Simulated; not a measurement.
# Cu2GaZnSe4, a composed functional: a self-consistent calculation at fixed positions

Program: an electronic-structure code (development build), plane waves with its own PAW datasets. The cell is a known structure type with other elements put in, at an estimated volume. It was generated, and needn't be a real material.

## Input

Lengths are in Å, energies in eV and positions fractional. Keys for the starting density, mixing and convergence are left out.

```yaml
crystal:
  lattice:
    - [0.0, 5.548112, 0.0]
    - [5.548112, 0.0, 0.0]
    - [2.774056, 2.774056, -5.461495]
  atoms:
    - { symbol: Cu, position: [0.25, 0.75, 0.5] }
    - { symbol: Cu, position: [0.75, 0.25, 0.5] }
    - { symbol: Ga, position: [0.5, 0.5, 0.0] }
    - { symbol: Zn, position: [0.0, 0.0, 0.0] }
    - { symbol: Se, position: [0.3794, 0.3794, 0.7526] }
    - { symbol: Se, position: [0.6206, 0.132, 0.2474] }
    - { symbol: Se, position: [0.868, 0.868, 0.7526] }
    - { symbol: Se, position: [0.132, 0.6206, 0.2474] }
kpoints:
  mp_grid: { grid: [2, 2, 2], shift: [0, 0, 0] }
magnetization:
  spin_polarized: false
scf:
  occupations: { method: cold, width: 0.0354 }
hamiltonian:
  pseudopotentials: { kind: paw }
  xc:
    exchange: pbe
    correlation: pbe
    exx: { coeff: 0.242, omega: 0.297 }
total_charge: -1
basis:
  ecutwfc: 420
```

## Result

The hybrid ran on the mesh above. Its free energy and density were then corrected to a 4×4×4 mesh, by adding the change that a PBE run showed between the two meshes.

- Free energy: -42228.4008 eV per cell, -5278.5501 eV per atom (its zero depends on the PAW datasets)
- Valence electrons: 128
- k-points at the start of the run: 4
- Spin: not polarised

Electrons near each atom are the smooth valence density's integral over a sphere (radii in Å: Cu 1.40, Ga 1.40, Zn 1.40, Se 1.40). The spheres may overlap, only waves up to 11 Å⁻¹ are summed, and the values aren't ionic charges.

| Atom | Electrons |
|---|---|
| Cu 1 | 18.77 |
| Cu 2 | 18.77 |
| Ga 3 | 12.39 |
| Zn 4 | 11.45 |
| Se 5 | 15.30 |
| Se 6 | 15.30 |
| Se 7 | 15.30 |
| Se 8 | 15.30 |

Long-wave Fourier components of the smooth valence density, as its integral over the cell times exp(-iG·r), in electrons:

| h k l | d, Å | Re | Im |
|---|---|---|---|
| 0 0 1 | 5.462 | -12.0 | 0.00 |
| 0 1 0 | 4.947 | -2.17 | 0.00 |
| 0 1 1 | 4.947 | -2.17 | 0.00 |
| 1 0 0 | 4.947 | -2.17 | 0.00 |
| 1 0 1 | 4.947 | -2.17 | 0.00 |
| 1 1 1 | 3.923 | -12.6 | 0.00 |
| 1 -1 0 | 3.923 | -12.6 | 0.00 |
| 1 1 0 | 3.186 | 48.1 | 45.3 |
| 1 1 2 | 3.186 | 48.1 | -45.3 |
| 1 -1 1 | 3.186 | 48.1 | 45.3 |
| 1 -1 -1 | 3.186 | 48.1 | -45.3 |
| 0 1 2 | 3.044 | 0.52 | 0.00 |
| 0 1 -1 | 3.044 | 0.52 | 0.00 |
| 1 0 2 | 3.044 | 0.52 | 0.00 |

This state isn't known to be the ground state.
